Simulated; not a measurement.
# W6Sb2, r2SCAN0: a self-consistent calculation at fixed positions

Program: an electronic-structure code (development build), plane waves with its own PAW datasets. The cell is a known structure type with other elements put in, at an estimated volume. It was generated, and needn't be a real material.

## Input

Lengths are in Å, energies in eV and positions fractional. Keys for the starting density, mixing and convergence are left out.

```yaml
crystal:
  lattice:
    - [5.757668, 0.0, 0.0]
    - [0.0, 4.61173, 0.0]
    - [0.0, 0.0, 5.001588]
  atoms:
    - { symbol: W, position: [0.0, 0.25, 0.6631] }
    - { symbol: W, position: [0.5, 0.25, 0.6631] }
    - { symbol: W, position: [0.5, 0.75, 0.3369] }
    - { symbol: W, position: [0.0, 0.75, 0.3369] }
    - { symbol: W, position: [0.25, 0.75, 0.8277] }
    - { symbol: W, position: [0.75, 0.25, 0.1723] }
    - { symbol: Sb, position: [0.25, 0.25, 0.1687] }
    - { symbol: Sb, position: [0.75, 0.75, 0.8313] }
kpoints:
  mp_grid: { grid: [2, 3, 3], shift: [0, 0, 0] }
magnetization:
  spin_polarized: false
scf:
  occupations: { method: gaussian, width: 0.0357 }
hamiltonian:
  pseudopotentials: { kind: paw }
  xc: r2scan0
basis:
  ecutwfc: 500
```

## Result

The hybrid ran on the mesh above. Its free energy and density were then corrected to a 3×4×4 mesh, by adding the change that an r2SCAN run showed between the two meshes.

- Free energy: -75351.9939 eV per cell, -9418.9992 eV per atom (its zero depends on the PAW datasets)
- Valence electrons: 114
- k-points at the start of the run: 8
- Spin: not polarised

Electrons near each atom are the smooth valence density's integral over a sphere (radii in Å: W 1.40, Sb 1.40). The spheres may overlap, only waves up to 11 Å⁻¹ are summed, and the values aren't ionic charges.

| Atom | Electrons |
|---|---|
| W 1 | 12.61 |
| W 2 | 12.61 |
| W 3 | 12.61 |
| W 4 | 12.61 |
| W 5 | 12.58 |
| W 6 | 12.58 |
| Sb 7 | 13.51 |
| Sb 8 | 13.51 |

Long-wave Fourier components of the smooth valence density, as its integral over the cell times exp(-iG·r), in electrons:

| h k l | d, Å | Re | Im |
|---|---|---|---|
| 0 0 1 | 5.002 | -0.85 | 0.00 |
| 1 0 1 | 3.776 | -1.89 | 0.00 |
| 1 0 -1 | 3.776 | 1.89 | 0.00 |
| 1 1 0 | 3.599 | -2.55 | 0.00 |
| 1 -1 0 | 3.599 | 2.55 | 0.00 |
| 0 1 1 | 3.390 | -3.11 | 0.00 |
| 0 1 -1 | 3.390 | 3.11 | 0.00 |
| 1 1 1 | 2.921 | -1.89 | 0.00 |
| 1 1 -1 | 2.921 | -1.89 | 0.00 |
| 1 -1 1 | 2.921 | 1.89 | 0.00 |
| 1 -1 -1 | 2.921 | 1.89 | 0.00 |
| 2 0 0 | 2.879 | -3.25 | 0.00 |
| 0 0 2 | 2.501 | -24.8 | 0.00 |
| 2 0 1 | 2.495 | -24.5 | 0.00 |

This state isn't known to be the ground state.
